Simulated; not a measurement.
# Zr6Al2Fe, a composed functional: a self-consistent calculation at fixed positions

Program: an electronic-structure code (development build), plane waves with its own PAW datasets. The cell is disordered. It was generated, and needn't be a real material.

## Input

Lengths are in Å, energies in eV and positions fractional. Keys for the starting density, mixing and convergence are left out.

```yaml
crystal:
  lattice:
    - [5.349619, 0.358923, -0.789603]
    - [-1.092857, 5.850583, -0.400988]
    - [0.359424, -0.253829, 5.790915]
  atoms:
    - { symbol: Zr, position: [0.328768, 0.005926, 0.437346] }
    - { symbol: Zr, position: [0.921689, 0.151266, 0.141115] }
    - { symbol: Zr, position: [0.80921, 0.833914, 0.692784] }
    - { symbol: Al, position: [0.749917, 0.717058, 0.111109] }
    - { symbol: Al, position: [0.515746, 0.537055, 0.387704] }
    - { symbol: Fe, position: [0.082428, 0.582767, 0.333917] }
    - { symbol: Zr, position: [0.993351, 0.311806, 0.664934] }
    - { symbol: Zr, position: [0.316927, 0.759861, 0.868318] }
    - { symbol: Zr, position: [0.512699, 0.317227, 0.865726] }
kpoints:
  mp_grid: { grid: [4, 3, 3], shift: [0.5, 0.0, 0.5] }
magnetization:
  spin_polarized: false
scf:
  occupations: { method: fermi_dirac }
  lower_state_search: "off"
hamiltonian:
  pseudopotentials: { kind: paw }
  xc: { exchange: { slater: 0.79, b88: 0.21 }, correlation: vwn5 }
basis:
  ecutwfc: 420
```

## Result

- Free energy: -30156.9836 eV per cell, -3350.7760 eV per atom (its zero depends on the PAW datasets)
- Energy extrapolated to zero smearing: -30156.8055 eV per cell
- Valence electrons: 94
- k-points at the start of the run: 18
- Spin: not polarised

Electrons near each atom are the smooth valence density's integral over a sphere (radii in Å: Zr 1.40, Al 1.40, Fe 1.40). The spheres may overlap, only waves up to 11 Å⁻¹ are summed, and the values aren't ionic charges.

| Atom | Electrons |
|---|---|
| Zr 1 | 10.11 |
| Zr 2 | 10.17 |
| Zr 3 | 10.27 |
| Al 4 | 2.56 |
| Al 5 | 2.26 |
| Fe 6 | 15.78 |
| Zr 7 | 10.23 |
| Zr 8 | 10.13 |
| Zr 9 | 10.21 |

Long-wave Fourier components of the smooth valence density, as its integral over the cell times exp(-iG·r), in electrons:

| h k l | d, Å | Re | Im |
|---|---|---|---|
| 0 1 0 | 5.880 | -1.77 | 1.66 |
| 0 0 1 | 5.735 | -5.49 | 5.48 |
| 1 0 0 | 5.361 | 14.0 | -7.48 |
| 0 1 -1 | 4.406 | -0.71 | -7.99 |
| 1 -1 0 | 4.217 | -13.4 | 4.57 |
| 1 0 -1 | 4.131 | -2.61 | 17.9 |
| 0 1 1 | 3.859 | 1.58 | -1.02 |
| 1 1 0 | 3.748 | -0.72 | 2.69 |
| 1 0 1 | 3.732 | -15.9 | -6.06 |
| 1 -1 1 | 3.422 | 5.40 | 14.4 |
| 1 1 -1 | 3.386 | 15.1 | -1.43 |
| 1 -1 -1 | 3.374 | 6.32 | -7.36 |
| 0 2 0 | 2.940 | -6.91 | -2.04 |
| 1 1 1 | 2.936 | 18.8 | 3.74 |

This state isn't known to be the ground state.
